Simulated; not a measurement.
# Si2S2Hf2, a composed functional: a self-consistent calculation at fixed positions

Program: an electronic-structure code (development build), plane waves with its own PAW datasets. The cell matches entry 1538432 of the Crystallography Open Database, at 1.020 times its volume per atom.

## Input

Lengths are in Å, energies in eV and positions fractional. Keys for the starting density, mixing and convergence are left out.

```yaml
crystal:
  lattice:
    - [3.543108, 0.0, 0.0]
    - [0.0, 3.543108, 0.0]
    - [0.0, 0.0, 8.052517]
  atoms:
    - { symbol: Si, position: [0.0, 0.0, 0.0] }
    - { symbol: Si, position: [0.5, 0.5, 0.0] }
    - { symbol: S, position: [0.0, 0.5, 0.615] }
    - { symbol: S, position: [0.5, 0.0, 0.385] }
    - { symbol: Hf, position: [0.0, 0.5, 0.269] }
    - { symbol: Hf, position: [0.5, 0.0, 0.731] }
kpoints:
  mp_grid: { grid: [5, 5, 3], shift: [0.5, 0.5, 0.5] }
magnetization:
  spin_polarized: false
scf:
  occupations: { method: fermi_dirac }
  lower_state_search: "off"
hamiltonian:
  pseudopotentials: { kind: paw }
  xc:
    exchange: { pbe: { weight: 1.0, kappa: 1.263, mu: 0.2321 } }
    correlation: pbe
basis:
  ecutwfc: 420
```

## Result

- Free energy: -34599.3327 eV per cell, -5766.5554 eV per atom (its zero depends on the PAW datasets)
- Energy extrapolated to zero smearing: -34599.3056 eV per cell
- Valence electrons: 72
- k-points at the start of the run: 12
- Spin: not polarised

Electrons near each atom are the smooth valence density's integral over a sphere (radii in Å: Si 1.40, S 1.32, Hf 1.40). The spheres may overlap, only waves up to 11 Å⁻¹ are summed, and the values aren't ionic charges.

| Atom | Electrons |
|---|---|
| Si 1 | 3.66 |
| Si 2 | 3.66 |
| S 3 | 5.50 |
| S 4 | 5.50 |
| Hf 5 | 24.00 |
| Hf 6 | 24.00 |

Long-wave Fourier components of the smooth valence density, as its integral over the cell times exp(-iG·r), in electrons:

| h k l | d, Å | Re | Im |
|---|---|---|---|
| 0 0 1 | 8.053 | -7.02 | 0.00 |
| 0 0 2 | 4.026 | -34.6 | 0.00 |
| 0 1 1 | 3.243 | 0.00 | 32.3 |
| 0 1 -1 | 3.243 | 0.00 | -32.3 |
| 1 0 1 | 3.243 | 0.00 | -32.3 |
| 1 0 -1 | 3.243 | 0.00 | 32.3 |
| 0 0 3 | 2.684 | 14.9 | 0.00 |
| 0 1 2 | 2.660 | 0.00 | -3.29 |
| 0 1 -2 | 2.660 | 0.00 | 3.29 |
| 1 0 2 | 2.660 | 0.00 | 3.29 |
| 1 0 -2 | 2.660 | 0.00 | -3.29 |
| 1 1 0 | 2.505 | -32.9 | 0.00 |
| 1 -1 0 | 2.505 | -32.9 | 0.00 |
| 1 1 1 | 2.392 | 6.74 | 0.00 |

This state isn't known to be the ground state.
